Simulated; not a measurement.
# ZnEu, r2SCAN: a self-consistent calculation at fixed positions

Program: an electronic-structure code (development build), plane waves with its own PAW datasets. The cell is a known structure type with other elements put in, then strained and with its atoms displaced. It was generated, and needn't be a real material.

## Input

Lengths are in Å, energies in eV and positions fractional. Keys for the starting density, mixing and convergence are left out.

```yaml
crystal:
  lattice:
    - [3.605009, -0.000546, -0.000189]
    - [-0.000546, 3.60504, 0.000225]
    - [-0.000189, 0.000225, 3.605893]
  atoms:
    - { symbol: Zn, position: [0.478375, 0.52942, 0.529837] }
    - { symbol: Eu, position: [0.068211, 0.91918, 0.885324] }
kpoints:
  mp_grid: { grid: [5, 5, 5], shift: [0.0, 0.0, 0.0] }
magnetization:
  spin_polarized: false
scf:
  occupations: { method: gaussian, width: 0.0776 }
  lower_state_search: standard
hamiltonian:
  pseudopotentials: { kind: paw }
  xc: r2scan
basis:
  ecutwfc: 500
```

## Result

- Free energy: -12097.9307 eV per cell, -6048.9653 eV per atom (its zero depends on the PAW datasets)
- Energy extrapolated to zero smearing: -12097.9269 eV per cell
- Valence electrons: 29
- k-points at the start of the run: 63
- Spin: not polarised

Electrons near each atom are the smooth valence density's integral over a sphere (radii in Å: Zn 1.40, Eu 1.40). The spheres may overlap, only waves up to 11 Å⁻¹ are summed, and the values aren't ionic charges.

| Atom | Electrons |
|---|---|
| Zn 1 | 11.41 |
| Eu 2 | 14.86 |

Long-wave Fourier components of the smooth valence density, as its integral over the cell times exp(-iG·r), in electrons:

| h k l | d, Å | Re | Im |
|---|---|---|---|
| 0 0 1 | 3.606 | -0.83 | 9.09 |
| 0 1 0 | 3.605 | 0.53 | 7.14 |
| 1 0 0 | 3.605 | 0.85 | -5.92 |
| 0 1 1 | 2.550 | 9.81 | 4.83 |
| 1 0 -1 | 2.550 | 10.5 | -4.97 |
| 1 -1 0 | 2.550 | 12.0 | -4.13 |
| 1 0 1 | 2.549 | 15.4 | 1.95 |
| 0 1 -1 | 2.549 | 15.6 | -1.70 |
| 1 1 0 | 2.549 | 15.7 | 0.27 |
| 1 -1 -1 | 2.082 | -6.14 | -9.59 |
| 1 -1 1 | 2.082 | -0.25 | -2.23 |
| 1 1 1 | 2.081 | -1.87 | 6.12 |
| 1 1 -1 | 2.081 | -1.34 | -4.71 |
| 0 0 2 | 1.803 | 6.00 | 2.69 |

This state isn't known to be the ground state.
